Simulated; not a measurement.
# Nd2O2, PBE: a self-consistent calculation at fixed positions

Program: an electronic-structure code (development build), plane waves with its own PAW datasets. The cell is a known structure type with other elements put in, then strained and with its atoms displaced. It was generated, and needn't be a real material.

## Input

Lengths are in Å, energies in eV and positions fractional. Keys for the starting density, mixing and convergence are left out.

```yaml
crystal:
  lattice:
    - [3.95235, 0.038058, 0.04423]
    - [-1.943215, 3.448141, -0.078579]
    - [0.070873, -0.104472, 6.329086]
  atoms:
    - { symbol: Nd, position: [0.335406, 0.670598, 0.992054] }
    - { symbol: Nd, position: [0.656951, 0.325097, 0.499173] }
    - { symbol: O, position: [0.305893, 0.660422, 0.343077] }
    - { symbol: O, position: [0.65651, 0.321075, 0.848981] }
kpoints:
  mp_grid: { grid: [5, 5, 3], shift: [0.0, 0.0, 0.5] }
magnetization:
  spin_polarized: false
scf:
  occupations: { method: fermi_dirac }
  lower_state_search: "off"
hamiltonian:
  pseudopotentials: { kind: paw }
  xc: pbe
basis:
  ecutwfc: 420
```

## Result

- Free energy: -15799.4019 eV per cell, -3949.8505 eV per atom (its zero depends on the PAW datasets)
- Energy extrapolated to zero smearing: -15798.8686 eV per cell
- Valence electrons: 40
- k-points at the start of the run: 38
- Spin: not polarised

Electrons near each atom are the smooth valence density's integral over a sphere (radii in Å: Nd 1.40, O 0.95). The spheres may overlap, only waves up to 11 Å⁻¹ are summed, and the values aren't ionic charges.

| Atom | Electrons |
|---|---|
| Nd 1 | 11.60 |
| Nd 2 | 11.59 |
| O 3 | 5.63 |
| O 4 | 5.64 |

Long-wave Fourier components of the smooth valence density, as its integral over the cell times exp(-iG·r), in electrons:

| h k l | d, Å | Re | Im |
|---|---|---|---|
| 0 0 1 | 6.325 | 0.15 | 0.40 |
| 0 1 0 | 3.465 | -11.9 | -0.37 |
| 1 0 0 | 3.462 | -12.6 | -0.73 |
| 1 -1 0 | 3.404 | -13.0 | -0.39 |
| 0 0 2 | 3.163 | 10.6 | 9.49 |
| 0 1 -1 | 3.082 | -6.28 | 7.21 |
| 1 -1 1 | 3.043 | 5.97 | 7.65 |
| 1 0 1 | 3.041 | -6.71 | -7.71 |
| 1 0 -1 | 3.032 | 6.03 | -5.86 |
| 0 1 1 | 2.998 | 6.25 | 7.47 |
| 1 -1 -1 | 2.953 | -5.75 | 6.73 |
| 0 1 -2 | 2.376 | -2.97 | 3.39 |
| 1 -1 2 | 2.360 | -3.16 | -4.35 |
| 1 0 2 | 2.339 | -3.04 | -3.11 |

This state isn't known to be the ground state.
